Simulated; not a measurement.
# Si2SrAu2, r2SCAN: a self-consistent calculation at fixed positions

Program: an electronic-structure code (development build), plane waves with its own PAW datasets. The cell is a known structure type with other elements put in, then strained and with its atoms displaced. It was generated, and needn't be a real material.

## Input

Lengths are in Å, energies in eV and positions fractional. Keys for the starting density, mixing and convergence are left out.

```yaml
crystal:
  lattice:
    - [0.006205, 4.331703, -0.084404]
    - [4.270556, 0.006205, 0.005446]
    - [2.132141, 2.265656, -4.999345]
  atoms:
    - { symbol: Si, position: [0.390974, 0.362358, 0.262011] }
    - { symbol: Si, position: [0.642405, 0.613081, 0.73382] }
    - { symbol: Sr, position: [0.006361, 0.002176, 0.995928] }
    - { symbol: Au, position: [0.744238, 0.226849, 0.496948] }
    - { symbol: Au, position: [0.276081, 0.763652, 0.489829] }
kpoints:
  mp_grid: { grid: [5, 5, 4], shift: [0.0, 0.0, 0.0] }
magnetization:
  spin_polarized: false
scf:
  occupations: { method: tetrahedron }
  lower_state_search: "off"
hamiltonian:
  pseudopotentials: { kind: paw }
  xc: r2scan
basis:
  ecutwfc: 500
```

## Result

- Free energy: -31162.1183 eV per cell, -6232.4237 eV per atom (its zero depends on the PAW datasets)
- Valence electrons: 56
- k-points at the start of the run: 51
- Spin: not polarised

Electrons near each atom are the smooth valence density's integral over a sphere (radii in Å: Si 1.40, Sr 1.40, Au 1.40). The spheres may overlap, only waves up to 11 Å⁻¹ are summed, and the values aren't ionic charges.

| Atom | Electrons |
|---|---|
| Si 1 | 3.74 |
| Si 2 | 3.66 |
| Sr 3 | 8.13 |
| Au 4 | 18.25 |
| Au 5 | 18.25 |

Long-wave Fourier components of the smooth valence density, as the integral over the cell of the density times exp(-iG·r), in electrons:

| h k l | d, Å | Re | Im |
|---|---|---|---|
| 0 0 1 | 4.957 | -24.6 | -1.13 |
| 1 0 1 | 4.025 | 5.87 | 0.10 |
| 0 1 0 | 3.926 | 6.65 | -0.20 |
| 0 1 1 | 3.918 | 0.99 | -0.34 |
| 1 0 0 | 3.912 | 0.56 | 0.22 |
| 1 1 1 | 3.045 | -16.4 | -0.34 |
| 1 -1 0 | 3.036 | -16.8 | 1.68 |
| 1 0 2 | 2.678 | 3.96 | -0.07 |
| 1 1 2 | 2.624 | 23.8 | 0.99 |
| 1 -1 1 | 2.623 | 24.2 | -1.04 |
| 0 1 -1 | 2.617 | 1.97 | -0.05 |
| 0 1 2 | 2.610 | 6.26 | 0.41 |
| 1 0 -1 | 2.579 | 7.07 | -0.61 |
| 1 1 0 | 2.565 | 23.2 | -0.86 |

This state isn't known to be the ground state.
